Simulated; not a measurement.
# H2Hf, PBEsol: a self-consistent calculation at fixed positions

Program: an electronic-structure code (development build), plane waves with its own PAW datasets. The cell is strained, with displaced atoms. It was generated, and needn't be a real material.

## Input

Lengths are in Å, energies in eV and positions fractional. Keys for the starting density, mixing and convergence are left out.

```yaml
crystal:
  lattice:
    - [-1.694966, 1.6829, 2.179621]
    - [1.637912, -1.724809, 2.167542]
    - [1.759943, 1.789785, -2.213044]
  atoms:
    - { symbol: H, position: [0.80465, 0.211197, 0.541782] }
    - { symbol: H, position: [0.254807, 0.722879, 0.515403] }
    - { symbol: Hf, position: [0.96766, 0.024563, 0.967791] }
kpoints:
  mp_grid: { grid: [7, 7, 7], shift: [0.0, 0.0, 0.0] }
magnetization:
  spin_polarized: false
scf:
  occupations: { method: fermi_dirac }
  lower_state_search: "off"
hamiltonian:
  pseudopotentials: { kind: paw }
  xc: pbesol
basis:
  ecutwfc: 420
```

## Result

- Free energy: -15630.3384 eV per cell, -5210.1128 eV per atom (its zero depends on the PAW datasets)
- Energy extrapolated to zero smearing: -15630.3275 eV per cell
- Valence electrons: 28
- k-points at the start of the run: 172
- Spin: not polarised

Electrons near each atom are the smooth valence density's integral over a sphere (radii in Å: H 0.66, Hf 1.40). The spheres may overlap, only waves up to 11 Å⁻¹ are summed, and the values aren't ionic charges.

| Atom | Electrons |
|---|---|
| H 1 | 0.78 |
| H 2 | 0.76 |
| Hf 3 | 24.31 |

Long-wave Fourier components of the smooth valence density, as its integral over the cell times exp(-iG·r), in electrons:

| h k l | d, Å | Re | Im |
|---|---|---|---|
| 0 1 -1 | 2.736 | 15.1 | -5.77 |
| 1 0 -1 | 2.710 | 16.1 | 0.01 |
| 1 0 0 | 2.688 | 15.9 | 3.23 |
| 0 1 0 | 2.642 | 15.7 | -2.44 |
| 0 0 1 | 2.474 | 13.6 | 3.25 |
| 1 -1 0 | 2.383 | 12.6 | 5.55 |
| 1 1 -1 | 2.173 | 12.1 | -2.25 |
| 1 -1 1 | 1.735 | 9.11 | 4.88 |
| 1 -1 -1 | 1.698 | 10.3 | 1.34 |
| 1 1 -2 | 1.659 | 9.44 | -2.99 |
| 2 0 -1 | 1.610 | 9.40 | 1.68 |
| 1 1 0 | 1.607 | 9.56 | 0.44 |
| 0 2 -1 | 1.601 | 8.26 | -3.94 |
| 0 1 -2 | 1.490 | 6.65 | -4.01 |

This state isn't known to be the ground state.
